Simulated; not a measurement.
# Ge3SnLa4, r2SCAN: a self-consistent calculation at fixed positions

Program: an electronic-structure code (development build), plane waves with its own PAW datasets. The cell is a crystal's, with a point defect. It was generated, and needn't be a real material.

## Input

Lengths are in Å, energies in eV and positions fractional. Keys for the starting density, mixing and convergence are left out.

```yaml
crystal:
  lattice:
    - [4.840901, 0.133296, -0.031721]
    - [2.219205, -6.952251, -0.220135]
    - [0.04693, -0.200179, -6.276958]
  atoms:
    - { symbol: Ge, position: [0.433752, 0.197611, 0.426095] }
    - { symbol: Ge, position: [0.609595, 0.838311, 0.946641] }
    - { symbol: Ge, position: [0.634715, 0.820172, 0.557441] }
    - { symbol: Sn, position: [0.490007, 0.153054, 0.028452] }
    - { symbol: La, position: [0.072487, 0.89156, 0.222285] }
    - { symbol: La, position: [0.949169, 0.082194, 0.732598] }
    - { symbol: La, position: [0.160573, 0.574181, 0.724996] }
    - { symbol: La, position: [0.727307, 0.463727, 0.264875] }
kpoints:
  mp_grid: { grid: [4, 3, 3], shift: [0.0, 0.5, 0.5] }
magnetization:
  spin_polarized: false
scf:
  occupations: { method: gaussian, width: 0.0361 }
  lower_state_search: "off"
hamiltonian:
  pseudopotentials: { kind: paw }
  xc: r2scan
basis:
  ecutwfc: 500
```

## Result

- Free energy: -44010.0150 eV per cell, -5501.2519 eV per atom (its zero depends on the PAW datasets)
- Energy extrapolated to zero smearing: -44010.0132 eV per cell
- Valence electrons: 100
- k-points at the start of the run: 19
- Spin: not polarised

Electrons near each atom are the smooth valence density's integral over a sphere (radii in Å: Ge 1.40, Sn 1.40, La 1.40). The spheres may overlap, only waves up to 11 Å⁻¹ are summed, and the values aren't ionic charges.

| Atom | Electrons |
|---|---|
| Ge 1 | 13.08 |
| Ge 2 | 13.42 |
| Ge 3 | 13.15 |
| Sn 4 | 12.74 |
| La 5 | 8.33 |
| La 6 | 8.37 |
| La 7 | 8.21 |
| La 8 | 8.22 |

Long-wave Fourier components of the smooth valence density, as its integral over the cell times exp(-iG·r), in electrons:

| h k l | d, Å | Re | Im |
|---|---|---|---|
| 0 1 0 | 7.000 | 21.8 | 3.41 |
| 0 0 1 | 6.268 | -0.88 | 0.84 |
| 0 1 1 | 4.819 | -4.74 | 3.79 |
| 1 0 0 | 4.652 | -23.2 | 11.1 |
| 0 1 -1 | 4.533 | 16.3 | -0.83 |
| 1 1 0 | 4.492 | -21.9 | 10.7 |
| 1 0 -1 | 3.744 | -0.48 | -2.96 |
| 1 0 1 | 3.728 | -3.34 | 6.68 |
| 1 1 1 | 3.713 | -0.02 | -5.22 |
| 1 1 -1 | 3.592 | 1.75 | 4.63 |
| 0 2 0 | 3.500 | -12.1 | 1.24 |
| 1 -1 0 | 3.457 | 2.63 | -1.52 |
| 1 2 0 | 3.266 | 5.66 | -2.61 |
| 0 2 1 | 3.139 | 8.30 | 0.69 |

This state isn't known to be the ground state.
